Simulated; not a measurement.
# SnLuAu, PBE: a self-consistent calculation at fixed positions

Program: an electronic-structure code (development build), plane waves with its own PAW datasets. The cell is strained, with displaced atoms. It was generated, and needn't be a real material.

## Input

Lengths are in Å, energies in eV and positions fractional. Keys for the starting density, mixing and convergence are left out.

```yaml
crystal:
  lattice:
    - [0.015167, 3.292288, 3.250978]
    - [3.274531, -0.039911, 3.306056]
    - [3.218042, 3.290876, 0.016578]
  atoms:
    - { symbol: Sn, position: [0.001794, 0.998555, 0.975815] }
    - { symbol: Lu, position: [0.45513, 0.501064, 0.493655] }
    - { symbol: Au, position: [0.224651, 0.247561, 0.28202] }
kpoints:
  mp_grid: { grid: [5, 5, 5], shift: [0.5, 0.0, 0.0] }
magnetization:
  spin_polarized: false
scf:
  occupations: { method: fermi_dirac }
  lower_state_search: "off"
hamiltonian:
  pseudopotentials: { kind: paw }
  xc: pbe
basis:
  ecutwfc: 420
```

## Result

- Free energy: -33907.9374 eV per cell, -11302.6458 eV per atom (its zero depends on the PAW datasets)
- Energy extrapolated to zero smearing: -33907.9328 eV per cell
- Valence electrons: 58
- k-points at the start of the run: 63
- Spin: not polarised

Electrons near each atom are the smooth valence density's integral over a sphere (radii in Å: Sn 1.40, Lu 1.40, Au 1.40). The spheres may overlap, only waves up to 11 Å⁻¹ are summed, and the values aren't ionic charges.

| Atom | Electrons |
|---|---|
| Sn 1 | 12.39 |
| Lu 2 | 22.95 |
| Au 3 | 18.12 |

Long-wave Fourier components of the smooth valence density, as the integral over the cell of the density times exp(-iG·r), in electrons:

| h k l | d, Å | Re | Im |
|---|---|---|---|
| 0 1 0 | 3.838 | -9.37 | -13.8 |
| 1 1 1 | 3.777 | -8.32 | 9.34 |
| 1 0 0 | 3.752 | -6.61 | -19.1 |
| 0 0 1 | 3.750 | -12.4 | -12.9 |
| 1 0 1 | 3.311 | 13.3 | 7.51 |
| 1 1 0 | 3.269 | 13.7 | 2.71 |
| 0 1 1 | 3.238 | 14.2 | 4.29 |
| 0 1 -1 | 2.340 | 29.4 | 0.34 |
| 1 -1 0 | 2.329 | 28.8 | 5.25 |
| 1 2 1 | 2.326 | 28.6 | 5.24 |
| 2 1 1 | 2.313 | 26.7 | 10.1 |
| 1 1 2 | 2.301 | 27.7 | 4.82 |
| 1 0 -1 | 2.276 | 27.7 | 5.42 |
| 1 -1 1 | 2.008 | -7.23 | -10.3 |

This state isn't known to be the ground state.
